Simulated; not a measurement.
# C3NdB, PBE0: a self-consistent calculation at fixed positions

Program: an electronic-structure code (development build), plane waves with its own PAW datasets. The cell is a known structure type with other elements put in, at an estimated volume. It was generated, and needn't be a real material.

## Input

Lengths are in Å, energies in eV and positions fractional. Keys for the starting density, mixing and convergence are left out.

```yaml
crystal:
  lattice:
    - [3.79625183, 0.0, 0.0]
    - [0.0, 3.79625183, 0.0]
    - [0.0, 0.0, 3.79625183]
  atoms:
    - { symbol: C, position: [0.0, 0.5, 0.5] }
    - { symbol: C, position: [0.5, 0.0, 0.5] }
    - { symbol: C, position: [0.5, 0.5, 0.0] }
    - { symbol: Nd, position: [0.0, 0.0, 0.0], spin: 3.0 }
    - { symbol: B, position: [0.5, 0.5, 0.5] }
kpoints:
  mp_grid: { grid: [3, 3, 3], shift: [0, 0, 0] }
magnetization:
  spin_polarized: true
scf:
  occupations: { method: fermi_dirac }
hamiltonian:
  pseudopotentials: { kind: paw }
  xc: pbe0
basis:
  ecutwfc: 420
```

## Result

The hybrid ran on the mesh above. Its free energy and density were then corrected to a 5×5×5 mesh, by adding the change that a PBE run showed between the two meshes.

- Free energy: -8232.6351 eV per cell, -1646.5270 eV per atom (its zero depends on the PAW datasets)
- Valence electrons: 29
- Spin: collinear
- Total spin moment of the cell: about 2.5 μB

Electrons near each atom are the smooth valence density's integral over a sphere (radii in Å: C 1.06, Nd 1.40, B 1.15). The spheres may overlap, only waves up to 11 Å⁻¹ are summed, and the values aren't ionic charges. The spin moments are the program's own, from other spheres that don't overlap.

| Atom | Electrons | Spin moment, μB |
|---|---|---|
| C 1 | 3.50 | -0.18 |
| C 2 | 3.50 | -0.18 |
| C 3 | 3.50 | -0.18 |
| Nd 4 | 11.58 | 2.89 |
| B 5 | 2.87 | -0.04 |

Long-wave Fourier components of the smooth valence density, as its integral over the cell times exp(-iG·r), in electrons:

| h k l | d, Å | Re | Im |
|---|---|---|---|
| 0 0 1 | 3.796 | 3.87 | 0.00 |
| 0 1 0 | 3.796 | 3.87 | 0.00 |
| 1 0 0 | 3.796 | 3.87 | 0.00 |
| 0 1 1 | 2.684 | 4.54 | 0.00 |
| 0 1 -1 | 2.684 | 4.54 | 0.00 |
| 1 0 1 | 2.684 | 4.54 | 0.00 |
| 1 0 -1 | 2.684 | 4.54 | 0.00 |
| 1 1 0 | 2.684 | 4.54 | 0.00 |
| 1 -1 0 | 2.684 | 4.54 | 0.00 |
| 1 1 1 | 2.192 | 7.46 | 0.00 |
| 1 1 -1 | 2.192 | 7.46 | 0.00 |
| 1 -1 1 | 2.192 | 7.46 | 0.00 |
| 1 -1 -1 | 2.192 | 7.46 | 0.00 |
| 0 0 2 | 1.898 | 5.82 | 0.00 |

This state isn't known to be the ground state. A hybrid can settle in a wrong state on a partly filled d or f shell, so these values are doubtful.
